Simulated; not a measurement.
# Co2VGa, PBEsol: a self-consistent calculation at fixed positions

Program: an electronic-structure code (development build), plane waves with its own PAW datasets. The cell is strained, with displaced atoms. It was generated, and needn't be a real material.

## Input

Lengths are in Å, energies in eV and positions fractional. Keys for the starting density, mixing and convergence are left out.

```yaml
crystal:
  lattice:
    - [-0.004548, 2.865057, 2.85233]
    - [2.86151, 0.011434, 2.836348]
    - [2.85612, 2.843685, 0.016824]
  atoms:
    - { symbol: Co, position: [0.27042, 0.256549, 0.231257] }
    - { symbol: Co, position: [0.753644, 0.794584, 0.739433] }
    - { symbol: V, position: [0.49173, 0.475995, 0.518301] }
    - { symbol: Ga, position: [0.995848, 0.009539, 1.6e-05] }
kpoints:
  mp_grid: { grid: [5, 6, 6], shift: [0.0, 0.5, 0.5] }
magnetization:
  spin_polarized: false
scf:
  occupations: { method: fermi_dirac, width: 0.0149 }
hamiltonian:
  pseudopotentials: { kind: paw }
  xc: pbesol
basis:
  ecutwfc: 420
```

## Result

- Free energy: -16815.4858 eV per cell, -4203.8714 eV per atom (its zero depends on the PAW datasets)
- Energy extrapolated to zero smearing: -16815.4833 eV per cell
- Valence electrons: 60
- k-points at the start of the run: 90
- Spin: not polarised

Electrons near each atom are the smooth valence density's integral over a sphere (radii in Å: Co 1.39, V 1.40, Ga 1.40). The spheres may overlap, only waves up to 11 Å⁻¹ are summed, and the values aren't ionic charges.

| Atom | Electrons |
|---|---|
| Co 1 | 17.11 |
| Co 2 | 17.13 |
| V 3 | 12.58 |
| Ga 4 | 12.66 |

Long-wave Fourier components of the smooth valence density, as the integral over the cell of the density times exp(-iG·r), in electrons:

| h k l | d, Å | Re | Im |
|---|---|---|---|
| 1 0 0 | 3.305 | -0.72 | -0.12 |
| 1 1 1 | 3.298 | -1.74 | -0.76 |
| 0 1 0 | 3.280 | 3.89 | -2.43 |
| 0 0 1 | 3.272 | 1.42 | 1.09 |
| 0 1 1 | 2.861 | -7.45 | 1.44 |
| 1 0 1 | 2.849 | -7.75 | -0.69 |
| 1 1 0 | 2.836 | -7.16 | 7.10 |
| 1 -1 0 | 2.022 | 31.5 | 1.65 |
| 2 1 1 | 2.021 | 31.4 | -3.46 |
| 1 1 2 | 2.015 | 31.7 | -1.38 |
| 1 2 1 | 2.014 | 30.3 | -4.95 |
| 1 0 -1 | 2.014 | 31.4 | -2.07 |
| 0 1 -1 | 1.998 | 30.7 | -3.69 |
| 1 -1 -1 | 1.726 | 4.73 | 0.44 |

This state isn't known to be the ground state. Spin polarisation was switched off, and a magnetic state may lie much lower.
